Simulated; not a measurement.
# Eu2Ge2I2Hg2Y2Pb2, PBE: a self-consistent calculation at fixed positions

Program: an electronic-structure code (development build), plane waves with its own PAW datasets. The cell is a stack of two films. It was generated, and needn't be a real material.

## Input

Lengths are in Å, energies in eV and positions fractional. Keys for the starting density, mixing and convergence are left out.

```yaml
crystal:
  lattice:
    - [8.073015, -0.014714, -0.017015]
    - [0.008398, -4.593152, 0.007014]
    - [-0.019653, -0.014193, 9.353132]
  atoms:
    - { symbol: Eu, position: [0.572019, 0.953402, 0.122205] }
    - { symbol: Eu, position: [0.285851, 0.450912, 0.357942] }
    - { symbol: Ge, position: [0.409346, 0.465036, 0.101581] }
    - { symbol: Ge, position: [0.417668, 0.928318, 0.345057] }
    - { symbol: I, position: [0.080047, 0.953177, 0.112542] }
    - { symbol: I, position: [0.760886, 0.414242, 0.354005] }
    - { symbol: Hg, position: [0.320822, 0.067598, 0.871793] }
    - { symbol: Hg, position: [0.808749, 0.064923, 0.570994] }
    - { symbol: "Y", position: [0.072184, 0.559882, 0.732645] }
    - { symbol: "Y", position: [0.543592, 0.592004, 0.70979] }
    - { symbol: Pb, position: [0.806505, 0.097644, 0.876517] }
    - { symbol: Pb, position: [0.321443, 0.067714, 0.5681] }
kpoints:
  mp_grid: { grid: [3, 4, 2], shift: [0.0, 0.0, 0.5] }
magnetization:
  spin_polarized: false
scf:
  occupations: { method: fermi_dirac }
  lower_state_search: "off"
hamiltonian:
  pseudopotentials: { kind: paw }
  xc: pbe
basis:
  ecutwfc: 420
```

## Result

- Free energy: -100271.0518 eV per cell, -8355.9210 eV per atom (its zero depends on the PAW datasets)
- Energy extrapolated to zero smearing: -100270.2310 eV per cell
- Valence electrons: 186
- k-points at the start of the run: 12
- Spin: not polarised

Electrons near each atom are the smooth valence density's integral over a sphere (radii in Å: Eu 1.40, Ge 1.40, I 1.40, Hg 1.40, Y 1.40, Pb 1.40). The spheres may overlap, only waves up to 11 Å⁻¹ are summed, and the values aren't ionic charges.

| Atom | Electrons |
|---|---|
| Eu 1 | 15.08 |
| Eu 2 | 15.21 |
| Ge 3 | 13.06 |
| Ge 4 | 13.64 |
| I 5 | 15.04 |
| I 6 | 15.12 |
| Hg 7 | 18.65 |
| Hg 8 | 18.66 |
| Y 9 | 8.72 |
| Y 10 | 8.75 |
| Pb 11 | 12.11 |
| Pb 12 | 12.46 |

Long-wave Fourier components of the smooth valence density, as its integral over the cell times exp(-iG·r), in electrons:

| h k l | d, Å | Re | Im |
|---|---|---|---|
| 0 0 1 | 9.353 | -2.93 | -9.54 |
| 1 0 0 | 8.073 | -28.2 | -14.5 |
| 1 0 -1 | 6.124 | 3.59 | -26.8 |
| 1 0 1 | 6.099 | -8.85 | 4.05 |
| 0 0 2 | 4.676 | -2.25 | -0.13 |
| 0 1 0 | 4.593 | 34.8 | -17.1 |
| 0 1 1 | 4.128 | 19.4 | 19.6 |
| 0 1 -1 | 4.118 | 7.46 | -6.93 |
| 1 0 -2 | 4.054 | -3.99 | 8.40 |
| 1 0 2 | 4.039 | 10.7 | -0.34 |
| 2 0 0 | 4.037 | -22.6 | 34.1 |
| 1 1 0 | 3.998 | 6.08 | -1.03 |
| 1 -1 0 | 3.986 | -5.51 | 4.59 |
| 2 0 -1 | 3.712 | 31.1 | -9.02 |

This state isn't known to be the ground state.
